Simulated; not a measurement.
# Ag3Tb3Sn3, r2SCAN: a self-consistent calculation at fixed positions

Program: an electronic-structure code (development build), plane waves with its own PAW datasets. The cell is a known structure type with other elements put in, at an estimated volume. It was generated, and needn't be a real material.

## Input

Lengths are in Å, energies in eV and positions fractional. Keys for the starting density, mixing and convergence are left out.

```yaml
crystal:
  lattice:
    - [7.403019, 0.0, 0.0]
    - [-3.70151, 6.411203, 0.0]
    - [0.0, 0.0, 4.284689]
  atoms:
    - { symbol: Ag, position: [0.0, 0.0, 0.0] }
    - { symbol: Tb, position: [0.5867, 0.0, 0.0] }
    - { symbol: Tb, position: [0.4133, 0.4133, 0.0] }
    - { symbol: Tb, position: [0.0, 0.5867, 0.0] }
    - { symbol: Sn, position: [0.2467, 0.0, 0.5] }
    - { symbol: Sn, position: [0.7533, 0.7533, 0.5] }
    - { symbol: Sn, position: [0.0, 0.2467, 0.5] }
    - { symbol: Ag, position: [0.3333, 0.6667, 0.5] }
    - { symbol: Ag, position: [0.6667, 0.3333, 0.5] }
kpoints:
  mp_grid: { grid: [3, 3, 4], shift: [0.0, 0.0, 0.5] }
magnetization:
  spin_polarized: false
scf:
  occupations: { method: fermi_dirac }
  lower_state_search: standard
hamiltonian:
  pseudopotentials: { kind: paw }
  xc: r2scan
basis:
  ecutwfc: 500
```

## Result

- Free energy: -70786.1238 eV per cell, -7865.1249 eV per atom (its zero depends on the PAW datasets)
- Energy extrapolated to zero smearing: -70785.8887 eV per cell
- Valence electrons: 156
- k-points at the start of the run: 18 (the crystal's symmetry wasn't imposed)
- Spin: not polarised

Electrons near each atom are the smooth valence density's integral over a sphere (radii in Å: Ag 1.40, Tb 1.40, Sn 1.40). The spheres may overlap, only waves up to 11 Å⁻¹ are summed, and the values aren't ionic charges.

| Atom | Electrons |
|---|---|
| Ag 1 | 18.32 |
| Tb 2 | 16.79 |
| Tb 3 | 16.78 |
| Tb 4 | 16.79 |
| Sn 5 | 12.38 |
| Sn 6 | 12.38 |
| Sn 7 | 12.38 |
| Ag 8 | 18.26 |
| Ag 9 | 18.26 |

Long-wave Fourier components of the smooth valence density, as the integral over the cell of the density times exp(-iG·r), in electrons:

| h k l | d, Å | Re | Im |
|---|---|---|---|
| 0 1 0 | 6.411 | 0.86 | 0.00 |
| 1 -1 0 | 6.411 | 0.84 | 0.00 |
| 1 0 0 | 6.411 | 0.86 | 0.00 |
| 0 0 1 | 4.285 | -3.48 | 0.00 |
| 1 -2 0 | 3.701 | 17.4 | 6.79 |
| 1 1 0 | 3.701 | 17.4 | 6.80 |
| 2 -1 0 | 3.701 | 17.4 | -6.80 |
| 0 1 1 | 3.562 | 9.21 | 0.00 |
| 0 1 -1 | 3.562 | 9.21 | 0.00 |
| 1 -1 1 | 3.562 | 9.22 | 0.00 |
| 1 -1 -1 | 3.562 | 9.23 | 0.00 |
| 1 0 1 | 3.562 | 9.21 | 0.00 |
| 1 0 -1 | 3.562 | 9.21 | 0.00 |
| 0 2 0 | 3.206 | 14.6 | 0.00 |

This state isn't known to be the ground state. Spin polarisation was switched off, and a magnetic state may lie much lower.
